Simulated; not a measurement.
# NaBa2ReO6, PBE: a self-consistent calculation at fixed positions

Program: an electronic-structure code (development build), plane waves with its own PAW datasets. The cell is disordered. It was generated, and needn't be a real material.

## Input

Lengths are in Å, energies in eV and positions fractional. Keys for the starting density, mixing and convergence are left out.

```yaml
crystal:
  lattice:
    - [4.927653, -1.810284, -0.004201]
    - [0.225397, 5.652612, 0.060662]
    - [-0.873567, -1.171893, 5.243869]
  atoms:
    - { symbol: Na, position: [0.038505, 0.804554, 0.549941] }
    - { symbol: Ba, position: [0.512985, 0.051777, 0.003059] }
    - { symbol: Ba, position: [0.098951, 0.37679, 0.818181] }
    - { symbol: Re, position: [0.506098, 0.515519, 0.466486] }
    - { symbol: O, position: [0.862008, 0.493474, 0.193522] }
    - { symbol: O, position: [0.665629, 0.171212, 0.486897] }
    - { symbol: O, position: [0.712851, 0.561707, 0.919862] }
    - { symbol: O, position: [0.528153, 0.652085, 0.130556] }
    - { symbol: O, position: [0.130064, 0.17957, 0.200133] }
    - { symbol: O, position: [0.332019, 0.111065, 0.421981] }
kpoints:
  mp_grid: { grid: [4, 4, 4], shift: [0.5, 0.5, 0.5] }
magnetization:
  spin_polarized: false
scf:
  occupations: { method: fermi_dirac }
  lower_state_search: "off"
hamiltonian:
  pseudopotentials: { kind: paw }
  xc: pbe
basis:
  ecutwfc: 420
```

## Result

- Free energy: -27645.0261 eV per cell, -2764.5026 eV per atom (its zero depends on the PAW datasets)
- Energy extrapolated to zero smearing: -27644.8931 eV per cell
- Valence electrons: 80
- k-points at the start of the run: 32
- Spin: not polarised

Electrons near each atom are the smooth valence density's integral over a sphere (radii in Å: Na 1.40, Ba 1.40, Re 1.40, O 0.95). The spheres may overlap, only waves up to 11 Å⁻¹ are summed, and the values aren't ionic charges.

| Atom | Electrons |
|---|---|
| Na 1 | 8.53 |
| Ba 2 | 7.51 |
| Ba 3 | 7.54 |
| Re 4 | 13.32 |
| O 5 | 5.49 |
| O 6 | 5.52 |
| O 7 | 5.46 |
| O 8 | 5.57 |
| O 9 | 5.52 |
| O 10 | 5.56 |

Long-wave Fourier components of the smooth valence density, as its integral over the cell times exp(-iG·r), in electrons:

| h k l | d, Å | Re | Im |
|---|---|---|---|
| 0 0 1 | 5.259 | -7.88 | -8.98 |
| 0 1 0 | 5.216 | -12.3 | -5.24 |
| 1 0 0 | 4.937 | -9.96 | 1.80 |
| 1 -1 0 | 4.385 | 8.81 | -10.4 |
| 0 1 -1 | 4.269 | 1.52 | -0.52 |
| 1 0 -1 | 3.910 | 2.35 | -1.08 |
| 1 -1 1 | 3.495 | -6.85 | 4.47 |
| 1 0 1 | 3.353 | 1.77 | 9.76 |
| 0 1 1 | 3.316 | -5.96 | 0.09 |
| 1 -1 -1 | 3.254 | -3.39 | 13.4 |
| 1 1 0 | 3.108 | 0.04 | -8.56 |
| 1 1 -1 | 3.017 | -5.83 | -14.8 |
| 1 -2 0 | 2.707 | -14.8 | -8.87 |
| 0 0 2 | 2.629 | 13.8 | -0.78 |

This state isn't known to be the ground state.
